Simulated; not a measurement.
# O8TaCdMo2, PBE: a self-consistent calculation at fixed positions

Program: an electronic-structure code (development build), plane waves with its own PAW datasets. The cell is a crystal's, with a point defect. It was generated, and needn't be a real material.

## Input

Lengths are in Å, energies in eV and positions fractional. Keys for the starting density, mixing and convergence are left out.

```yaml
crystal:
  lattice:
    - [-0.035678, 5.106266, 0.024744]
    - [5.085847, -0.035678, 0.122071]
    - [2.392978, 2.508516, -5.592223]
  atoms:
    - { symbol: O, position: [0.208172, 0.33889, 0.840526] }
    - { symbol: O, position: [0.081698, 0.184834, 0.321295] }
    - { symbol: O, position: [0.968535, 0.831101, 0.829866] }
    - { symbol: O, position: [0.59754, 0.514757, 0.310749] }
    - { symbol: O, position: [0.532542, 0.90258, 0.698734] }
    - { symbol: O, position: [0.684353, 0.039523, 0.178427] }
    - { symbol: O, position: [0.798939, 0.419306, 0.70743] }
    - { symbol: O, position: [0.13733, 0.746533, 0.203226] }
    - { symbol: Ta, position: [0.493947, 0.49631, 0.005146] }
    - { symbol: Cd, position: [0.254598, 0.751285, 0.498295] }
    - { symbol: Mo, position: [0.007787, 0.016106, 0.996857] }
    - { symbol: Mo, position: [0.746836, 0.276746, 0.493495] }
kpoints:
  mp_grid: { grid: [4, 4, 3], shift: [0.0, 0.0, 0.5] }
magnetization:
  spin_polarized: false
scf:
  occupations: { method: fermi_dirac }
  lower_state_search: "off"
hamiltonian:
  pseudopotentials: { kind: paw }
  xc: pbe
basis:
  ecutwfc: 420
```

## Result

- Free energy: -32636.7415 eV per cell, -2719.7285 eV per atom (its zero depends on the PAW datasets)
- Energy extrapolated to zero smearing: -32636.6096 eV per cell
- Valence electrons: 109
- k-points at the start of the run: 26
- Spin: not polarised

Electrons near each atom are the smooth valence density's integral over a sphere (radii in Å: O 0.95, Ta 1.40, Cd 1.40, Mo 1.40). The spheres may overlap, only waves up to 11 Å⁻¹ are summed, and the values aren't ionic charges.

| Atom | Electrons |
|---|---|
| O 1 | 5.88 |
| O 2 | 5.71 |
| O 3 | 5.79 |
| O 4 | 5.77 |
| O 5 | 5.64 |
| O 6 | 5.86 |
| O 7 | 5.72 |
| O 8 | 5.69 |
| Ta 9 | 10.75 |
| Cd 10 | 18.61 |
| Mo 11 | 14.93 |
| Mo 12 | 13.66 |

Long-wave Fourier components of the smooth valence density, as its integral over the cell times exp(-iG·r), in electrons:

| h k l | d, Å | Re | Im |
|---|---|---|---|
| 0 0 1 | 5.661 | -5.31 | -1.06 |
| 0 1 0 | 4.720 | 0.86 | 5.33 |
| 1 0 0 | 4.672 | 5.11 | -3.62 |
| 1 0 1 | 4.637 | 4.66 | 3.51 |
| 0 1 1 | 4.556 | 4.59 | -6.48 |
| 1 -1 0 | 3.628 | -6.22 | 0.59 |
| 1 1 1 | 3.576 | -7.04 | -0.09 |
| 0 1 -1 | 3.101 | 5.47 | -3.64 |
| 1 -1 1 | 3.092 | 36.3 | 0.34 |
| 1 1 0 | 3.080 | 35.0 | -2.96 |
| 1 0 -1 | 3.050 | 6.31 | 1.69 |
| 1 0 2 | 3.020 | 5.80 | -2.07 |
| 1 -1 -1 | 3.018 | 33.8 | 3.52 |
| 1 1 2 | 2.970 | 36.1 | 0.49 |

This state isn't known to be the ground state.
